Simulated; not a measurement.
# Ba2Zn2P2F2, PBEsol: a self-consistent calculation at fixed positions

Program: an electronic-structure code (development build), plane waves with its own PAW datasets. The cell is strained, with displaced atoms. It was generated, and needn't be a real material.

## Input

Lengths are in Å, energies in eV and positions fractional. Keys for the starting density, mixing and convergence are left out.

```yaml
crystal:
  lattice:
    - [4.217557, 0.001667, 0.039177]
    - [0.001667, 4.240754, -0.034412]
    - [0.089145, -0.078301, 9.565626]
  atoms:
    - { symbol: Ba, position: [0.282364, 0.238382, 0.337138] }
    - { symbol: Ba, position: [0.776295, 0.831034, 0.685481] }
    - { symbol: Zn, position: [0.213322, 0.786621, 0.008829] }
    - { symbol: Zn, position: [0.804056, 0.238957, 0.030922] }
    - { symbol: P, position: [0.730881, 0.838887, 0.150427] }
    - { symbol: P, position: [0.323578, 0.30499, 0.864729] }
    - { symbol: F, position: [0.191286, 0.749168, 0.516221] }
    - { symbol: F, position: [0.726233, 0.307399, 0.469034] }
kpoints:
  mp_grid: { grid: [4, 4, 2], shift: [0.5, 0.5, 0.5] }
magnetization:
  spin_polarized: false
scf:
  occupations: { method: fermi_dirac }
  lower_state_search: "off"
hamiltonian:
  pseudopotentials: { kind: paw }
  xc: pbesol
basis:
  ecutwfc: 420
```

## Result

- Free energy: -21376.2190 eV per cell, -2672.0274 eV per atom (its zero depends on the PAW datasets)
- Energy extrapolated to zero smearing: -21376.2189 eV per cell
- Valence electrons: 68
- k-points at the start of the run: 16
- Spin: not polarised

Electrons near each atom are the smooth valence density's integral over a sphere (radii in Å: Ba 1.40, Zn 1.40, P 1.39, F 0.96). The spheres may overlap, only waves up to 11 Å⁻¹ are summed, and the values aren't ionic charges.

| Atom | Electrons |
|---|---|
| Ba 1 | 7.43 |
| Ba 2 | 7.36 |
| Zn 3 | 11.34 |
| Zn 4 | 11.52 |
| P 5 | 4.73 |
| P 6 | 4.42 |
| F 7 | 6.69 |
| F 8 | 6.70 |

Long-wave Fourier components of the smooth valence density, as its integral over the cell times exp(-iG·r), in electrons:

| h k l | d, Å | Re | Im |
|---|---|---|---|
| 0 0 1 | 9.563 | 6.82 | -3.19 |
| 0 0 2 | 4.782 | 23.1 | -2.59 |
| 0 1 0 | 4.240 | 4.39 | -0.84 |
| 1 0 0 | 4.217 | 4.87 | 0.38 |
| 0 1 -1 | 3.900 | 11.6 | -0.11 |
| 1 0 1 | 3.885 | 1.55 | 0.48 |
| 0 1 1 | 3.853 | -3.31 | 0.13 |
| 1 0 -1 | 3.832 | 4.61 | -0.71 |
| 0 1 -2 | 3.199 | -11.4 | 4.32 |
| 1 0 2 | 3.192 | 14.7 | -5.95 |
| 0 0 3 | 3.188 | 9.32 | -8.74 |
| 0 1 2 | 3.147 | 8.97 | -3.72 |
| 1 0 -2 | 3.134 | -2.50 | 1.72 |
| 1 1 0 | 2.992 | 18.1 | 3.34 |

This state isn't known to be the ground state.
